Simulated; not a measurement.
# K2Bi2S2, r2SCAN: a self-consistent calculation at fixed positions

Program: an electronic-structure code (development build), plane waves with its own PAW datasets. The cell is a known structure type with other elements put in, at an estimated volume. It was generated, and needn't be a real material.

## Input

Lengths are in Å, energies in eV and positions fractional. Keys for the starting density, mixing and convergence are left out.

```yaml
crystal:
  lattice:
    - [3.292737, 4.100251, 0.0]
    - [3.292737, -4.100251, 0.0]
    - [0.0, 0.0, -6.811117]
  atoms:
    - { symbol: K, position: [0.373, 0.627, 0.75] }
    - { symbol: K, position: [0.627, 0.373, 0.25] }
    - { symbol: Bi, position: [0.0, 0.0, 0.0] }
    - { symbol: Bi, position: [0.0, 0.0, 0.5] }
    - { symbol: S, position: [0.792, 0.208, 0.75] }
    - { symbol: S, position: [0.208, 0.792, 0.25] }
kpoints:
  mp_grid: { grid: [4, 4, 3], shift: [0.5, 0.5, 0.5] }
magnetization:
  spin_polarized: false
scf:
  occupations: { method: cold, width: 0.1383 }
  lower_state_search: "off"
hamiltonian:
  pseudopotentials: { kind: paw }
  xc: r2scan
basis:
  ecutwfc: 500
```

## Result

- Free energy: -29719.1107 eV per cell, -4953.1851 eV per atom (its zero depends on the PAW datasets)
- Energy extrapolated to zero smearing: -29719.1172 eV per cell
- Valence electrons: 60
- k-points at the start of the run: 12
- Spin: not polarised

Electrons near each atom are the smooth valence density's integral over a sphere (radii in Å: K 1.40, Bi 1.40, S 1.32). The spheres may overlap, only waves up to 11 Å⁻¹ are summed, and the values aren't ionic charges.

| Atom | Electrons |
|---|---|
| K 1 | 7.84 |
| K 2 | 7.84 |
| Bi 3 | 13.00 |
| Bi 4 | 13.00 |
| S 5 | 5.47 |
| S 6 | 5.47 |

Long-wave Fourier components of the smooth valence density, as its integral over the cell times exp(-iG·r), in electrons:

| h k l | d, Å | Re | Im |
|---|---|---|---|
| 0 1 0 | 5.135 | 16.0 | 0.00 |
| 1 0 0 | 5.135 | 16.0 | 0.00 |
| 1 -1 0 | 4.100 | 13.4 | 0.00 |
| 0 1 1 | 4.100 | -1.42 | 0.00 |
| 0 1 -1 | 4.100 | 1.42 | 0.00 |
| 1 0 1 | 4.100 | 1.42 | 0.00 |
| 1 0 -1 | 4.100 | -1.42 | 0.00 |
| 1 -1 1 | 3.513 | -14.6 | 0.00 |
| 1 -1 -1 | 3.513 | 14.6 | 0.00 |
| 0 0 2 | 3.406 | 0.21 | 0.00 |
| 1 1 0 | 3.293 | 34.2 | 0.00 |
| 0 1 2 | 2.838 | 20.3 | 0.00 |
| 0 1 -2 | 2.838 | 20.3 | 0.00 |
| 1 0 2 | 2.838 | 20.3 | 0.00 |

This state isn't known to be the ground state.
